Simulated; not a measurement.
# SnBa2O4, PBE: a self-consistent calculation at fixed positions

Program: an electronic-structure code (development build), plane waves with its own PAW datasets. The cell is strained, with displaced atoms. It was generated, and needn't be a real material.

## Input

Lengths are in Å, energies in eV and positions fractional. Keys for the starting density, mixing and convergence are left out.

```yaml
crystal:
  lattice:
    - [0.033843, 4.343772, 0.026016]
    - [4.106875, 0.033843, -0.04791]
    - [2.147328, 2.147012, -6.697846]
  atoms:
    - { symbol: Sn, position: [0.08334, 0.007429, 0.961515] }
    - { symbol: Ba, position: [0.353769, 0.352049, 0.279274] }
    - { symbol: Ba, position: [0.593234, 0.629397, 0.743578] }
    - { symbol: O, position: [0.030021, 0.496124, 0.026713] }
    - { symbol: O, position: [0.453219, 0.958794, 0.030657] }
    - { symbol: O, position: [0.196755, 0.184988, 0.68292] }
    - { symbol: O, position: [0.85592, 0.826484, 0.343088] }
kpoints:
  mp_grid: { grid: [4, 5, 3], shift: [0.5, 0.0, 0.5] }
magnetization:
  spin_polarized: false
scf:
  occupations: { method: fermi_dirac }
  lower_state_search: "off"
hamiltonian:
  pseudopotentials: { kind: paw }
  xc: pbe
basis:
  ecutwfc: 420
```

## Result

- Free energy: -20196.4562 eV per cell, -2885.2080 eV per atom (its zero depends on the PAW datasets)
- Energy extrapolated to zero smearing: -20196.4558 eV per cell
- Valence electrons: 58
- k-points at the start of the run: 30
- Spin: not polarised

Electrons near each atom are the smooth valence density's integral over a sphere (radii in Å: Sn 1.40, Ba 1.40, O 0.95). The spheres may overlap, only waves up to 11 Å⁻¹ are summed, and the values aren't ionic charges.

| Atom | Electrons |
|---|---|
| Sn 1 | 13.18 |
| Ba 2 | 7.42 |
| Ba 3 | 7.45 |
| O 4 | 5.72 |
| O 5 | 5.81 |
| O 6 | 5.71 |
| O 7 | 5.50 |

Long-wave Fourier components of the smooth valence density, as the integral over the cell of the density times exp(-iG·r), in electrons:

| h k l | d, Å | Re | Im |
|---|---|---|---|
| 0 0 1 | 6.685 | 15.7 | 1.21 |
| 1 0 0 | 4.146 | 5.96 | -9.66 |
| 1 0 1 | 4.115 | 8.36 | -7.22 |
| 0 1 1 | 3.951 | 8.55 | 2.32 |
| 0 1 0 | 3.899 | 7.41 | 0.23 |
| 0 0 2 | 3.343 | 3.62 | 2.83 |
| 1 0 -1 | 3.130 | 2.59 | -6.01 |
| 1 0 2 | 3.091 | 5.12 | 0.94 |
| 0 1 2 | 3.055 | 4.27 | 5.68 |
| 1 1 1 | 3.008 | 14.6 | -4.23 |
| 0 1 -1 | 2.985 | 3.91 | -0.86 |
| 1 -1 0 | 2.960 | 13.8 | -3.33 |
| 1 1 2 | 2.752 | -4.48 | 1.77 |
| 1 1 0 | 2.735 | -6.79 | -4.66 |

This state isn't known to be the ground state.
